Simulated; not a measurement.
# SeRb2Cl6, a composed functional: a self-consistent calculation at fixed positions

Program: an electronic-structure code (development build), plane waves with its own PAW datasets. The cell is a slab in vacuum. It was generated, and needn't be a real material.

## Input

Lengths are in Å, energies in eV and positions fractional. Keys for the starting density, mixing and convergence are left out.

```yaml
crystal:
  lattice:
    - [7.111867, 0.0, 0.0]
    - [3.187116, -6.089864, 0.0]
    - [0.0, 0.0, 16.182019]
  atoms:
    - { symbol: Se, position: [0.116303, 0.205122, 0.173456] }
    - { symbol: Rb, position: [0.42717, 0.539152, 0.258044] }
    - { symbol: Rb, position: [0.809897, 0.83786, 0.08439] }
    - { symbol: Cl, position: [0.310708, 0.32639, 0.090589] }
    - { symbol: Cl, position: [0.422751, 0.059737, 0.255483] }
    - { symbol: Cl, position: [0.94657, 0.030495, 0.272142] }
    - { symbol: Cl, position: [0.811716, 0.35145, 0.085353] }
    - { symbol: Cl, position: [0.929907, 0.527991, 0.254628] }
    - { symbol: Cl, position: [0.294748, 0.870333, 0.086304] }
kpoints:
  mp_grid: { grid: [3, 3, 1], shift: [0.5, 0.5, 0.0] }
magnetization:
  spin_polarized: false
scf:
  occupations: { method: fermi_dirac, width: 0.0414 }
  lower_state_search: "off"
hamiltonian:
  pseudopotentials: { kind: paw }
  xc: { exchange: { rpw86: 0.41, pbe: 0.59 }, correlation: vwn5 }
basis:
  ecutwfc: 420
```

## Result

- Free energy: -18806.4246 eV per cell, -2089.6027 eV per atom (its zero depends on the PAW datasets)
- Energy extrapolated to zero smearing: -18806.4246 eV per cell
- Valence electrons: 76
- k-points at the start of the run: 5
- Spin: not polarised

Electrons near each atom are the smooth valence density's integral over a sphere (radii in Å: Se 1.40, Rb 1.40, Cl 1.28). The spheres may overlap, only waves up to 11 Å⁻¹ are summed, and the values aren't ionic charges.

| Atom | Electrons |
|---|---|
| Se 1 | 14.82 |
| Rb 2 | 7.44 |
| Rb 3 | 7.43 |
| Cl 4 | 6.21 |
| Cl 5 | 6.23 |
| Cl 6 | 6.16 |
| Cl 7 | 6.22 |
| Cl 8 | 6.20 |
| Cl 9 | 6.19 |

Long-wave Fourier components of the smooth valence density, as the integral over the cell of the density times exp(-iG·r), in electrons:

| h k l | d, Å | Re | Im |
|---|---|---|---|
| 0 0 1 | 16.182 | 30.4 | -58.1 |
| 0 0 2 | 8.091 | -22.7 | -32.7 |
| 1 0 0 | 6.301 | 11.0 | -10.1 |
| 0 1 0 | 6.090 | 4.22 | -13.9 |
| 1 1 0 | 5.978 | -6.83 | -12.7 |
| 1 0 1 | 5.872 | -4.22 | -12.7 |
| 1 0 -1 | 5.872 | 14.6 | 5.42 |
| 0 1 1 | 5.700 | -9.81 | -8.60 |
| 0 1 -1 | 5.700 | 14.9 | -2.84 |
| 1 1 1 | 5.608 | -15.9 | -0.78 |
| 1 1 -1 | 5.608 | 5.81 | -11.4 |
| 0 0 3 | 5.394 | -10.5 | 1.19 |
| 1 0 2 | 4.971 | -11.5 | -0.85 |
| 1 0 -2 | 4.971 | 2.56 | 14.9 |

This state isn't known to be the ground state.
